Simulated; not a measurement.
# Er2Rh2O4CdCo3N, PBE: a self-consistent calculation at fixed positions

Program: an electronic-structure code (development build), plane waves with its own PAW datasets. The cell is a stack of two films. It was generated, and needn't be a real material.

## Input

Lengths are in Å, energies in eV and positions fractional. Keys for the starting density, mixing and convergence are left out.

```yaml
crystal:
  lattice:
    - [3.723066, 0.025348, -0.007773]
    - [0.026473, 3.731066, 0.042804]
    - [-0.025678, 0.135396, 11.892211]
  atoms:
    - { symbol: Er, position: [0.462798, 0.628432, 0.359069] }
    - { symbol: Er, position: [0.969893, 0.112811, 0.552308] }
    - { symbol: Rh, position: [0.945342, 0.553197, 0.078693] }
    - { symbol: Rh, position: [0.984194, 0.076792, 0.211434] }
    - { symbol: O, position: [0.058774, 0.591575, 0.208669] }
    - { symbol: O, position: [0.975015, 0.102509, 0.058527] }
    - { symbol: O, position: [0.462438, 0.584529, 0.543322] }
    - { symbol: O, position: [0.945738, 0.100738, 0.367356] }
    - { symbol: Cd, position: [0.688891, 0.961688, 0.746097] }
    - { symbol: Co, position: [0.163216, 0.934847, 0.927693] }
    - { symbol: Co, position: [0.208229, 0.470364, 0.753263] }
    - { symbol: Co, position: [0.746592, 0.448172, 0.920377] }
    - { symbol: "N", position: [0.169584, 0.450938, 0.931803] }
kpoints:
  mp_grid: { grid: [5, 5, 2], shift: [0.5, 0.5, 0.0] }
magnetization:
  spin_polarized: false
scf:
  occupations: { method: fermi_dirac }
  lower_state_search: "off"
hamiltonian:
  pseudopotentials: { kind: paw }
  xc: pbe
basis:
  ecutwfc: 420
```

## Result

- Free energy: -63254.5809 eV per cell, -4865.7370 eV per atom (its zero depends on the PAW datasets)
- Energy extrapolated to zero smearing: -63253.9013 eV per cell
- Valence electrons: 178
- k-points at the start of the run: 26
- Spin: not polarised

Electrons near each atom are the smooth valence density's integral over a sphere (radii in Å: Er 1.40, Rh 1.40, O 0.95, Cd 1.40, Co 1.39, N 1.02). The spheres may overlap, only waves up to 11 Å⁻¹ are summed, and the values aren't ionic charges.

| Atom | Electrons |
|---|---|
| Er 1 | 20.12 |
| Er 2 | 20.10 |
| Rh 3 | 18.85 |
| Rh 4 | 17.78 |
| O 5 | 6.23 |
| O 6 | 6.12 |
| O 7 | 5.58 |
| O 8 | 5.76 |
| Cd 9 | 19.05 |
| Co 10 | 17.81 |
| Co 11 | 16.60 |
| Co 12 | 18.30 |
| N 13 | 5.45 |

Long-wave Fourier components of the smooth valence density, as its integral over the cell times exp(-iG·r), in electrons:

| h k l | d, Å | Re | Im |
|---|---|---|---|
| 0 0 1 | 11.890 | 16.0 | 9.45 |
| 0 0 2 | 5.945 | -2.54 | 12.5 |
| 0 0 3 | 3.963 | 2.84 | 4.70 |
| 0 1 0 | 3.730 | -2.94 | -0.18 |
| 1 0 0 | 3.723 | 39.7 | 3.63 |
| 0 1 1 | 3.583 | -5.36 | 7.06 |
| 1 0 -1 | 3.557 | 24.2 | 10.2 |
| 1 0 1 | 3.548 | 21.2 | -7.07 |
| 0 1 -1 | 3.536 | -18.5 | -2.73 |
| 0 1 2 | 3.193 | -16.0 | -18.3 |
| 1 0 -2 | 3.162 | 5.28 | 31.6 |
| 1 0 2 | 3.149 | 20.3 | -26.0 |
| 0 1 -2 | 3.127 | 8.72 | 6.57 |
| 0 0 4 | 2.972 | 9.72 | 1.16 |

This state isn't known to be the ground state.
